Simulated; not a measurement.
# Tl4Se4, a composed functional: a self-consistent calculation at fixed positions

Program: an electronic-structure code (development build), plane waves with its own PAW datasets. The cell is strained, with displaced atoms. It was generated, and needn't be a real material.

## Input

Lengths are in Å, energies in eV and positions fractional. Keys for the starting density, mixing and convergence are left out.

```yaml
crystal:
  lattice:
    - [-3.725721, 3.946193, 3.365208]
    - [3.972282, -3.952471, 3.656093]
    - [3.982487, 4.209236, -3.37243]
  atoms:
    - { symbol: Tl, position: [0.247472, 0.244823, 0.004112] }
    - { symbol: Tl, position: [0.747192, 0.755634, 0.996869] }
    - { symbol: Tl, position: [0.759352, 0.247309, 0.49773] }
    - { symbol: Tl, position: [0.245042, 0.752024, 0.488288] }
    - { symbol: Se, position: [0.677431, 0.184562, 0.854198] }
    - { symbol: Se, position: [0.187539, 0.320131, 0.493627] }
    - { symbol: Se, position: [0.315014, 0.815662, 0.136861] }
    - { symbol: Se, position: [0.809953, 0.671986, 0.49624] }
kpoints:
  mp_grid: { grid: [2, 2, 2], shift: [0, 0, 0] }
magnetization:
  spin_polarized: false
scf:
  occupations: { method: fermi_dirac, width: 0.0915 }
hamiltonian:
  pseudopotentials: { kind: paw }
  xc:
    exchange: pbe
    correlation: pbe
    exx: { coeff: 0.338, omega: 0.182 }
basis:
  ecutwfc: 420
```

## Result

The hybrid ran on the mesh above. Its free energy and density were then corrected to a 4×4×3 mesh, by adding the change that a PBE run showed between the two meshes.

- Free energy: -67682.1309 eV per cell, -8460.2664 eV per atom (its zero depends on the PAW datasets)
- Valence electrons: 116
- k-points at the start of the run: 8
- Spin: not polarised

Electrons near each atom are the smooth valence density's integral over a sphere (radii in Å: Tl 1.40, Se 1.40). The spheres may overlap, only waves up to 11 Å⁻¹ are summed, and the values aren't ionic charges.

| Atom | Electrons |
|---|---|
| Tl 1 | 11.15 |
| Tl 2 | 11.14 |
| Tl 3 | 11.27 |
| Tl 4 | 11.27 |
| Se 5 | 14.92 |
| Se 6 | 14.97 |
| Se 7 | 14.94 |
| Se 8 | 14.97 |

Long-wave Fourier components of the smooth valence density, as its integral over the cell times exp(-iG·r), in electrons:

| h k l | d, Å | Re | Im |
|---|---|---|---|
| 0 0 1 | 5.871 | -10.5 | -1.40 |
| 1 -1 0 | 5.507 | -9.49 | -0.30 |
| 0 1 0 | 5.446 | -0.35 | -0.33 |
| 0 1 -1 | 5.325 | 0.18 | 0.31 |
| 1 0 0 | 5.298 | -0.30 | -0.20 |
| 1 0 -1 | 5.075 | 2.15 | 0.22 |
| 1 -1 1 | 4.071 | 3.17 | -0.30 |
| 1 -1 -1 | 3.964 | 1.87 | 0.22 |
| 1 1 -1 | 3.504 | 16.0 | 0.49 |
| 0 1 1 | 3.329 | 33.0 | 1.20 |
| 1 0 1 | 3.325 | -32.9 | -1.56 |
| 0 1 -2 | 3.247 | -30.7 | 1.60 |
| 1 -2 1 | 3.200 | 35.7 | 0.43 |
| 1 -2 0 | 3.198 | -30.7 | 0.74 |

This state isn't known to be the ground state.
